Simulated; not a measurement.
# P4Ba, HSE06 with spin-orbit coupling: a self-consistent calculation at fixed positions

Program: an electronic-structure code (development build), plane waves with its own PAW datasets. The cell is a known structure type with other elements put in, at an estimated volume. It was generated, and needn't be a real material.

## Input

Lengths are in Å, energies in eV and positions fractional. Keys for the starting density, mixing and convergence are left out.

```yaml
crystal:
  lattice:
    - [0.0, 4.541617, 0.0]
    - [4.541617, 0.0, 0.0]
    - [2.270809, 2.270809, -5.383211]
  atoms:
    - { symbol: P, position: [0.75, 0.25, 0.5] }
    - { symbol: P, position: [0.25, 0.75, 0.5] }
    - { symbol: P, position: [0.377, 0.377, 0.246] }
    - { symbol: P, position: [0.623, 0.623, 0.754] }
    - { symbol: Ba, position: [0.0, 0.0, 0.0] }
kpoints:
  mp_grid: { grid: [3, 3, 2], shift: [0, 0, 0] }
magnetization:
  noncollinear: true
  spin_orbit: true
scf:
  occupations: { method: fermi_dirac, width: 0.0282 }
hamiltonian:
  pseudopotentials: { kind: paw_fr }
  xc: hse06
basis:
  ecutwfc: 420
```

## Result

The hybrid ran on the mesh above. Its free energy and density were then corrected to a 4×4×4 mesh, by adding the change that a PBE run showed between the two meshes.

- Free energy: -8976.0266 eV per cell, -1795.2053 eV per atom (its zero depends on the PAW datasets)
- Valence electrons: 30
- Spin: spinor wavefunctions, with every site's spin moment under 0.01 μB

Electrons near each atom are the smooth valence density's integral over a sphere (radii in Å: P 1.39, Ba 1.40). The spheres may overlap, only waves up to 11 Å⁻¹ are summed, and the values aren't ionic charges.

| Atom | Electrons |
|---|---|
| P 1 | 4.22 |
| P 2 | 4.22 |
| P 3 | 4.24 |
| P 4 | 4.24 |
| Ba 5 | 7.36 |

Long-wave Fourier components of the smooth valence density, as its integral over the cell times exp(-iG·r), in electrons:

| h k l | d, Å | Re | Im |
|---|---|---|---|
| 0 0 1 | 5.383 | -0.28 | 0.00 |
| 0 1 0 | 4.184 | 1.26 | 0.00 |
| 0 1 1 | 4.184 | 1.26 | 0.00 |
| 1 0 0 | 4.184 | 1.26 | 0.00 |
| 1 0 1 | 4.184 | 1.26 | 0.00 |
| 1 1 1 | 3.211 | 3.73 | 0.00 |
| 1 -1 0 | 3.211 | 3.77 | 0.00 |
| 0 1 2 | 2.816 | 4.92 | 0.00 |
| 1 0 2 | 2.816 | 4.92 | 0.00 |
| 0 1 -1 | 2.816 | 4.92 | 0.00 |
| 1 0 -1 | 2.816 | 4.92 | 0.00 |
| 1 1 2 | 2.758 | 5.73 | 0.00 |
| 1 1 0 | 2.758 | 5.72 | 0.00 |
| 1 -1 1 | 2.758 | 5.73 | 0.00 |

This state isn't known to be the ground state.
